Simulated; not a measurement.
# Cs2Ni2Br6, a composed functional: a self-consistent calculation at fixed positions

Program: an electronic-structure code (development build), plane waves with its own PAW datasets. The cell is strained, with displaced atoms. It was generated, and needn't be a real material.

## Input

Lengths are in Å, energies in eV and positions fractional. Keys for the starting density, mixing and convergence are left out.

```yaml
crystal:
  lattice:
    - [7.363871, 0.004076, -0.00437]
    - [-3.678406, 6.499912, -0.065371]
    - [-0.003647, -0.065107, 6.219854]
  atoms:
    - { symbol: Cs, position: [0.331204, 0.669939, 0.710587] }
    - { symbol: Cs, position: [0.672738, 0.328464, 0.248135] }
    - { symbol: Ni, position: [0.99342, 0.007243, 0.969448] }
    - { symbol: Ni, position: [0.019858, 0.023683, 0.515006] }
    - { symbol: Br, position: [0.161518, 0.317575, 0.245509] }
    - { symbol: Br, position: [0.863449, 0.174159, 0.76399] }
    - { symbol: Br, position: [0.69136, 0.831091, 0.255058] }
    - { symbol: Br, position: [0.843466, 0.688475, 0.725201] }
    - { symbol: Br, position: [0.157285, 0.832948, 0.241942] }
    - { symbol: Br, position: [0.337032, 0.163683, 0.73035] }
kpoints:
  mp_grid: { grid: [3, 3, 3], shift: [0.0, 0.0, 0.5] }
magnetization:
  spin_polarized: false
scf:
  occupations: { method: fermi_dirac }
  lower_state_search: "off"
hamiltonian:
  pseudopotentials: { kind: paw }
  xc:
    exchange: { pbe: { weight: 1.0, kappa: 0.856, mu: 0.1301 } }
    correlation: { pbe: { weight: 1.0, beta: 0.0876 } }
basis:
  ecutwfc: 420
```

## Result

- Free energy: -39128.1092 eV per cell, -3912.8109 eV per atom (its zero depends on the PAW datasets)
- Energy extrapolated to zero smearing: -39127.9139 eV per cell
- Valence electrons: 96
- k-points at the start of the run: 14
- Spin: not polarised

Electrons near each atom are the smooth valence density's integral over a sphere (radii in Å: Cs 1.40, Ni 1.38, Br 1.40). The spheres may overlap, only waves up to 11 Å⁻¹ are summed, and the values aren't ionic charges.

| Atom | Electrons |
|---|---|
| Cs 1 | 6.68 |
| Cs 2 | 6.69 |
| Ni 3 | 17.32 |
| Ni 4 | 17.33 |
| Br 5 | 6.07 |
| Br 6 | 6.14 |
| Br 7 | 6.05 |
| Br 8 | 6.07 |
| Br 9 | 6.02 |
| Br 10 | 6.07 |

Long-wave Fourier components of the smooth valence density, as the integral over the cell of the density times exp(-iG·r), in electrons:

| h k l | d, Å | Re | Im |
|---|---|---|---|
| 0 1 0 | 6.501 | 33.6 | -3.14 |
| 1 0 0 | 6.410 | 34.9 | -1.45 |
| 1 -1 0 | 6.405 | 34.1 | 1.50 |
| 0 0 1 | 6.219 | -2.62 | 4.32 |
| 0 1 -1 | 4.541 | 1.71 | -4.76 |
| 1 0 -1 | 4.489 | -1.29 | -0.73 |
| 1 -1 1 | 4.482 | -2.61 | 5.33 |
| 0 1 1 | 4.448 | -0.28 | 4.38 |
| 1 -1 -1 | 4.441 | 1.40 | -3.14 |
| 1 0 1 | 4.439 | 3.12 | 7.71 |
| 1 1 0 | 3.737 | 29.5 | -3.94 |
| 1 -2 0 | 3.733 | 29.7 | 3.38 |
| 2 -1 0 | 3.682 | 30.0 | 2.40 |
| 0 2 0 | 3.250 | 12.3 | -5.22 |

This state isn't known to be the ground state. Spin polarisation was switched off, and a magnetic state may lie much lower.
